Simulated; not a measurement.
# Si2LiYGa2, r2SCAN: a self-consistent calculation at fixed positions

Program: an electronic-structure code (development build), plane waves with its own PAW datasets. The cell is a crystal's, with a point defect. It was generated, and needn't be a real material.

## Input

Lengths are in Å, energies in eV and positions fractional. Keys for the starting density, mixing and convergence are left out.

```yaml
crystal:
  lattice:
    - [-3.222381, 0.034737, 3.318826]
    - [3.17451, 0.007648, 3.270955]
    - [-0.027089, 6.308365, 0.042385]
  atoms:
    - { symbol: Si, position: [0.999613, 0.962564, 0.452793] }
    - { symbol: Si, position: [0.470692, 0.451695, 0.979964] }
    - { symbol: Li, position: [0.018549, 0.998809, 0.99537] }
    - { symbol: "Y", position: [0.520091, 0.464298, 0.486804] }
    - { symbol: Ga, position: [0.962747, 0.526527, 0.247648] }
    - { symbol: Ga, position: [0.471625, 0.041713, 0.771917] }
kpoints:
  mp_grid: { grid: [4, 4, 3], shift: [0.5, 0.0, 0.0] }
magnetization:
  spin_polarized: false
scf:
  occupations: { method: fermi_dirac, width: 0.1221 }
  lower_state_search: "off"
hamiltonian:
  pseudopotentials: { kind: paw }
  xc: r2scan
basis:
  ecutwfc: 500
```

## Result

- Free energy: -12923.0398 eV per cell, -2153.8400 eV per atom (its zero depends on the PAW datasets)
- Energy extrapolated to zero smearing: -12922.9775 eV per cell
- Valence electrons: 48
- k-points at the start of the run: 24
- Spin: not polarised

Electrons near each atom are the smooth valence density's integral over a sphere (radii in Å: Si 1.40, Li 1.40, Y 1.40, Ga 1.40). The spheres may overlap, only waves up to 11 Å⁻¹ are summed, and the values aren't ionic charges.

| Atom | Electrons |
|---|---|
| Si 1 | 3.08 |
| Si 2 | 3.10 |
| Li 3 | 2.57 |
| Y 4 | 8.94 |
| Ga 5 | 12.18 |
| Ga 6 | 12.15 |

Long-wave Fourier components of the smooth valence density, as its integral over the cell times exp(-iG·r), in electrons:

| h k l | d, Å | Re | Im |
|---|---|---|---|
| 0 0 1 | 6.308 | -4.47 | -1.29 |
| 1 0 0 | 4.623 | -5.43 | 0.88 |
| 0 1 0 | 4.556 | -5.27 | -2.84 |
| 1 0 1 | 3.756 | 8.10 | -21.5 |
| 1 0 -1 | 3.702 | -0.48 | 18.1 |
| 0 1 1 | 3.699 | 10.6 | 19.6 |
| 0 1 -1 | 3.688 | 1.87 | -19.2 |
| 1 1 0 | 3.294 | -8.97 | 1.44 |
| 1 -1 0 | 3.198 | -7.69 | -10.4 |
| 0 0 2 | 3.154 | -9.01 | 4.27 |
| 1 1 1 | 2.936 | -6.03 | -0.84 |
| 1 1 -1 | 2.905 | -3.22 | 0.06 |
| 1 -1 1 | 2.862 | -3.89 | 0.75 |
| 1 -1 -1 | 2.843 | -4.05 | 1.23 |

This state isn't known to be the ground state.
